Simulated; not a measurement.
# CoSb2, r2SCAN: a self-consistent calculation at fixed positions

Program: an electronic-structure code (development build), plane waves with its own PAW datasets. The cell is a known structure type with other elements put in, then strained and with its atoms displaced. It was generated, and needn't be a real material.

## Input

Lengths are in Å, energies in eV and positions fractional. Keys for the starting density, mixing and convergence are left out.

```yaml
crystal:
  lattice:
    - [1.587672, 3.00041, 0.070046]
    - [-1.756775, 3.098042, 0.041695]
    - [0.047369, 0.107789, 5.856391]
  atoms:
    - { symbol: Co, position: [0.003399, 0.010454, 0.972433] }
    - { symbol: Sb, position: [0.392456, 0.278441, 0.234049] }
    - { symbol: Sb, position: [0.786375, 0.556068, 0.737764] }
kpoints:
  mp_grid: { grid: [6, 6, 3], shift: [0.0, 0.5, 0.5] }
magnetization:
  spin_polarized: false
scf:
  occupations: { method: fermi_dirac }
  lower_state_search: "off"
hamiltonian:
  pseudopotentials: { kind: paw }
  xc: r2scan
basis:
  ecutwfc: 500
```

## Result

- Free energy: -18128.3332 eV per cell, -6042.7777 eV per atom (its zero depends on the PAW datasets)
- Energy extrapolated to zero smearing: -18128.3061 eV per cell
- Valence electrons: 47
- k-points at the start of the run: 54
- Spin: not polarised

Electrons near each atom are the smooth valence density's integral over a sphere (radii in Å: Co 1.39, Sb 1.40). The spheres may overlap, only waves up to 11 Å⁻¹ are summed, and the values aren't ionic charges.

| Atom | Electrons |
|---|---|
| Co 1 | 17.49 |
| Sb 2 | 13.23 |
| Sb 3 | 13.40 |

Long-wave Fourier components of the smooth valence density, as the integral over the cell of the density times exp(-iG·r), in electrons:

| h k l | d, Å | Re | Im |
|---|---|---|---|
| 0 0 1 | 5.853 | 15.7 | 2.72 |
| 1 1 0 | 3.044 | 3.56 | -0.74 |
| 0 1 0 | 3.002 | 2.80 | -6.56 |
| 0 0 2 | 2.926 | -5.22 | 1.23 |
| 1 0 0 | 2.860 | 7.70 | 2.75 |
| 1 1 1 | 2.743 | 26.0 | 1.67 |
| 0 1 1 | 2.673 | 1.68 | -5.86 |
| 0 1 -1 | 2.669 | 22.6 | 2.15 |
| 1 1 -1 | 2.660 | -2.18 | -1.30 |
| 1 0 1 | 2.604 | -1.64 | 8.60 |
| 1 0 -1 | 2.537 | 22.7 | -10.8 |
| 1 1 2 | 2.150 | 16.5 | 3.52 |
| 0 1 2 | 2.098 | 15.5 | 7.67 |
| 0 1 -2 | 2.093 | 16.7 | -1.24 |

This state isn't known to be the ground state. Spin polarisation was switched off, and a magnetic state may lie much lower.
